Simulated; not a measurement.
# Be2CLi2InAu, PBE: a self-consistent calculation at fixed positions

Program: an electronic-structure code (development build), plane waves with its own PAW datasets. The cell is a stack of two films. It was generated, and needn't be a real material.

## Input

Lengths are in Å, energies in eV and positions fractional. Keys for the starting density, mixing and convergence are left out.

```yaml
crystal:
  lattice:
    - [3.665294, 0.083359, -0.005166]
    - [-1.904838, -3.330591, 0.037188]
    - [-0.010259, -0.079356, 7.232089]
  atoms:
    - { symbol: Be, position: [0.694905, 0.853051, 0.012654] }
    - { symbol: Be, position: [0.345437, 0.160575, 0.147415] }
    - { symbol: C, position: [0.679809, 0.858126, 0.194351] }
    - { symbol: Li, position: [0.161463, 0.194121, 0.528055] }
    - { symbol: Li, position: [0.45669, 0.812077, 0.700031] }
    - { symbol: In, position: [0.824413, 0.512031, 0.326634] }
    - { symbol: Au, position: [0.781734, 0.493202, 0.854788] }
kpoints:
  mp_grid: { grid: [6, 6, 3], shift: [0.0, 0.0, 0.0] }
magnetization:
  spin_polarized: false
scf:
  occupations: { method: fermi_dirac }
  lower_state_search: "off"
hamiltonian:
  pseudopotentials: { kind: paw }
  xc: pbe
basis:
  ecutwfc: 420
```

## Result

- Free energy: -19585.8336 eV per cell, -2797.9762 eV per atom (its zero depends on the PAW datasets)
- Energy extrapolated to zero smearing: -19585.7958 eV per cell
- Valence electrons: 46
- k-points at the start of the run: 56
- Spin: not polarised

Electrons near each atom are the smooth valence density's integral over a sphere (radii in Å: Be 1.31, C 1.06, Li 1.40, In 1.40, Au 1.40). The spheres may overlap, only waves up to 11 Å⁻¹ are summed, and the values aren't ionic charges.

| Atom | Electrons |
|---|---|
| Be 1 | 4.08 |
| Be 2 | 2.28 |
| C 3 | 4.15 |
| Li 4 | 2.90 |
| Li 5 | 3.25 |
| In 6 | 12.06 |
| Au 7 | 18.07 |

Long-wave Fourier components of the smooth valence density, as its integral over the cell times exp(-iG·r), in electrons:

| h k l | d, Å | Re | Im |
|---|---|---|---|
| 0 0 1 | 7.231 | 5.69 | 1.61 |
| 0 0 2 | 3.615 | -9.60 | 15.6 |
| 0 1 0 | 3.286 | -16.8 | 2.20 |
| 1 -1 0 | 3.262 | -3.53 | -15.3 |
| 1 0 0 | 3.140 | 3.38 | 19.4 |
| 0 1 1 | 3.016 | -2.38 | -2.00 |
| 1 -1 -1 | 2.987 | -3.91 | -1.86 |
| 0 1 -1 | 2.968 | -4.32 | 5.08 |
| 1 -1 1 | 2.959 | 2.23 | -5.04 |
| 1 0 1 | 2.889 | -1.84 | 5.10 |
| 1 0 -1 | 2.872 | -0.84 | 7.85 |
| 0 1 2 | 2.458 | 6.28 | -19.3 |
| 1 -1 -2 | 2.437 | -11.6 | 8.47 |
| 0 0 3 | 2.410 | -4.15 | 4.83 |

This state isn't known to be the ground state.
